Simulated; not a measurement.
# Hg4O8Rb8, a composed functional: a self-consistent calculation at fixed positions

Program: an electronic-structure code (development build), plane waves with its own PAW datasets. The cell is a slab in vacuum. It was generated, and needn't be a real material.

## Input

Lengths are in Å, energies in eV and positions fractional. Keys for the starting density, mixing and convergence are left out.

```yaml
crystal:
  lattice:
    - [13.552986, 0.0, 0.0]
    - [0.125546, 4.21917, 0.0]
    - [0.0, 0.0, 23.45997148]
  atoms:
    - { symbol: Hg, position: [0.748858, 0.724194, 0.36524539] }
    - { symbol: Hg, position: [0.255132, 0.250218, 0.45518655] }
    - { symbol: Hg, position: [0.762677, 0.733597, 0.54597598] }
    - { symbol: Hg, position: [0.266884, 0.213574, 0.63768072] }
    - { symbol: O, position: [0.613711, 0.736108, 0.36346404] }
    - { symbol: O, position: [0.113116, 0.22363, 0.4553457] }
    - { symbol: O, position: [0.610693, 0.739475, 0.54617067] }
    - { symbol: O, position: [0.125619, 0.216284, 0.63469967] }
    - { symbol: O, position: [0.888026, 0.73821, 0.36231928] }
    - { symbol: O, position: [0.394689, 0.241922, 0.45528188] }
    - { symbol: O, position: [0.894447, 0.755365, 0.54485788] }
    - { symbol: O, position: [0.394161, 0.242083, 0.63657313] }
    - { symbol: Rb, position: [0.413733, 0.760838, 0.3639124] }
    - { symbol: Rb, position: [0.922279, 0.234901, 0.45206736] }
    - { symbol: Rb, position: [0.420827, 0.743092, 0.54416958] }
    - { symbol: Rb, position: [0.925649, 0.222293, 0.63477642] }
    - { symbol: Rb, position: [0.084802, 0.736972, 0.36557177] }
    - { symbol: Rb, position: [0.587016, 0.235251, 0.45411451] }
    - { symbol: Rb, position: [0.094131, 0.728113, 0.54771452] }
    - { symbol: Rb, position: [0.593904, 0.226914, 0.63630734] }
kpoints:
  mp_grid: { grid: [2, 4, 1], shift: [0.0, 0.5, 0.0] }
magnetization:
  spin_polarized: false
scf:
  occupations: { method: fermi_dirac }
  lower_state_search: "off"
hamiltonian:
  pseudopotentials: { kind: paw }
  xc: { exchange: r2scan, correlation: pbe }
efield:
  axis: 3
  dipole_correction: true
basis:
  ecutwfc: 500
```

## Result

- Free energy: -86070.0385 eV per cell, -4303.5019 eV per atom (its zero depends on the PAW datasets)
- Energy extrapolated to zero smearing: -86070.0173 eV per cell
- Valence electrons: 200
- k-points at the start of the run: 4
- Spin: not polarised

Electrons near each atom are the smooth valence density's integral over a sphere (radii in Å: Hg 1.40, O 0.95, Rb 1.40). The spheres may overlap, only waves up to 11 Å⁻¹ are summed, and the values aren't ionic charges.

| Atom | Electrons |
|---|---|
| Hg 1 | 19.21 |
| Hg 2 | 19.06 |
| Hg 3 | 19.12 |
| Hg 4 | 19.43 |
| O 5 | 5.72 |
| O 6 | 5.66 |
| O 7 | 5.60 |
| O 8 | 5.67 |
| O 9 | 5.68 |
| O 10 | 5.69 |
| O 11 | 5.77 |
| O 12 | 5.84 |
| Rb 13 | 7.48 |
| Rb 14 | 7.50 |
| Rb 15 | 7.51 |
| Rb 16 | 7.48 |
| Rb 17 | 7.48 |
| Rb 18 | 7.50 |
| Rb 19 | 7.50 |
| Rb 20 | 7.48 |

Long-wave Fourier components of the smooth valence density, as its integral over the cell times exp(-iG·r), in electrons:

| h k l | d, Å | Re | Im |
|---|---|---|---|
| 0 0 1 | 23.460 | -160 | 0.28 |
| 1 0 0 | 13.547 | -1.42 | -0.68 |
| 1 0 1 | 11.732 | 19.4 | -0.59 |
| 1 0 -1 | 11.732 | -18.1 | 1.50 |
| 0 0 2 | 11.730 | 67.7 | -0.10 |
| 1 0 2 | 8.868 | -16.7 | 0.80 |
| 1 0 -2 | 8.868 | 18.6 | -1.02 |
| 0 0 3 | 7.820 | 17.1 | -0.43 |
| 2 0 0 | 6.774 | -34.1 | 5.03 |
| 1 0 3 | 6.773 | -9.41 | 0.79 |
| 1 0 -3 | 6.773 | 5.66 | -0.34 |
| 2 0 1 | 6.508 | 24.9 | -4.40 |
| 2 0 -1 | 6.508 | 29.4 | -3.57 |
| 2 0 2 | 5.866 | -7.87 | 1.92 |

This state isn't known to be the ground state.
